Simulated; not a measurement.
# Bi2Fe2O6, PBE +U: a self-consistent calculation at fixed positions

Program: an electronic-structure code (development build), plane waves with its own PAW datasets. The cell matches entry 2102916 of the Crystallography Open Database, at 1.046 times its volume per atom.

## Input

Lengths are in Å, energies in eV and positions fractional. Keys for the starting density, mixing and convergence are left out.

```yaml
crystal:
  lattice:
    - [2.844351, 1.64218974, 4.72173958]
    - [-2.844351, 1.64218974, 4.72173958]
    - [0.0, -3.28436934, 4.72173958]
  atoms:
    - { symbol: Bi, position: [0.0, 0.0, 0.0] }
    - { symbol: Bi, position: [0.5, 0.5, 0.5] }
    - { symbol: Fe, position: [0.22182, 0.22182, 0.22182] }
    - { symbol: Fe, position: [0.72182, 0.72182, 0.72182] }
    - { symbol: O, position: [0.40214, 0.52234, 0.93644] }
    - { symbol: O, position: [0.93644, 0.40214, 0.52234] }
    - { symbol: O, position: [0.52234, 0.93644, 0.40214] }
    - { symbol: O, position: [0.43644, 0.02234, 0.90214] }
    - { symbol: O, position: [0.02234, 0.90214, 0.43644] }
    - { symbol: O, position: [0.90214, 0.43644, 0.02234] }
kpoints:
  mp_grid: { grid: [4, 4, 4], shift: [0.5, 0.5, 0.5] }
magnetization:
  spin_polarized: true
scf:
  occupations: { method: fermi_dirac }
hamiltonian:
  pseudopotentials: { kind: paw }
  xc: pbe
  hubbard:
    projectors: all-electron-ortho-atomic
    sites: [{ species: Fe, l: d, u_eff: 1.48 }]
basis:
  ecutwfc: 420
```

## Result

- Free energy: -37154.5565 eV per cell, -3715.4556 eV per atom (its zero depends on the PAW datasets)
- Energy extrapolated to zero smearing: -37154.5562 eV per cell
- Valence electrons: 98
- k-points at the start of the run: 32 (the crystal's symmetry wasn't imposed)
- Spin: collinear
- Total spin moment of the cell: about 0.0 μB

Electrons near each atom are the smooth valence density's integral over a sphere (radii in Å: Bi 1.40, Fe 1.40, O 0.95). The spheres may overlap, only waves up to 11 Å⁻¹ are summed, and the values aren't ionic charges. The spin moments are the program's own, from other spheres that don't overlap.

| Atom | Electrons | Spin moment, μB |
|---|---|---|
| Bi 1 | 12.56 | 0.00 |
| Bi 2 | 12.56 | 0.00 |
| Fe 3 | 15.63 | -3.68 |
| Fe 4 | 15.63 | 3.68 |
| O 5 | 5.63 | -0.06 |
| O 6 | 5.63 | -0.06 |
| O 7 | 5.63 | -0.06 |
| O 8 | 5.63 | 0.06 |
| O 9 | 5.63 | 0.06 |
| O 10 | 5.63 | 0.06 |

Long-wave Fourier components of the smooth valence density, as its integral over the cell times exp(-iG·r), in electrons:

| h k l | d, Å | Re | Im |
|---|---|---|---|
| 1 1 0 | 4.044 | -10.2 | -15.6 |
| 1 0 1 | 4.044 | -10.2 | -15.6 |
| 0 1 1 | 4.044 | -10.2 | -15.6 |
| 2 1 1 | 2.876 | 26.9 | 8.12 |
| 1 2 1 | 2.876 | 26.9 | 8.12 |
| 1 1 2 | 2.876 | 26.9 | 8.12 |
| 1 -1 0 | 2.844 | 26.9 | 0.00 |
| 0 1 -1 | 2.844 | 26.9 | 0.00 |
| 1 0 -1 | 2.844 | 26.9 | 0.00 |
| 2 1 0 | 2.436 | 8.30 | -6.88 |
| 1 2 0 | 2.436 | -8.30 | 6.88 |
| 2 0 1 | 2.436 | -8.30 | 6.88 |
| 0 2 1 | 2.436 | 8.30 | -6.88 |
| 0 1 2 | 2.436 | -8.30 | 6.88 |

This state isn't known to be the ground state.
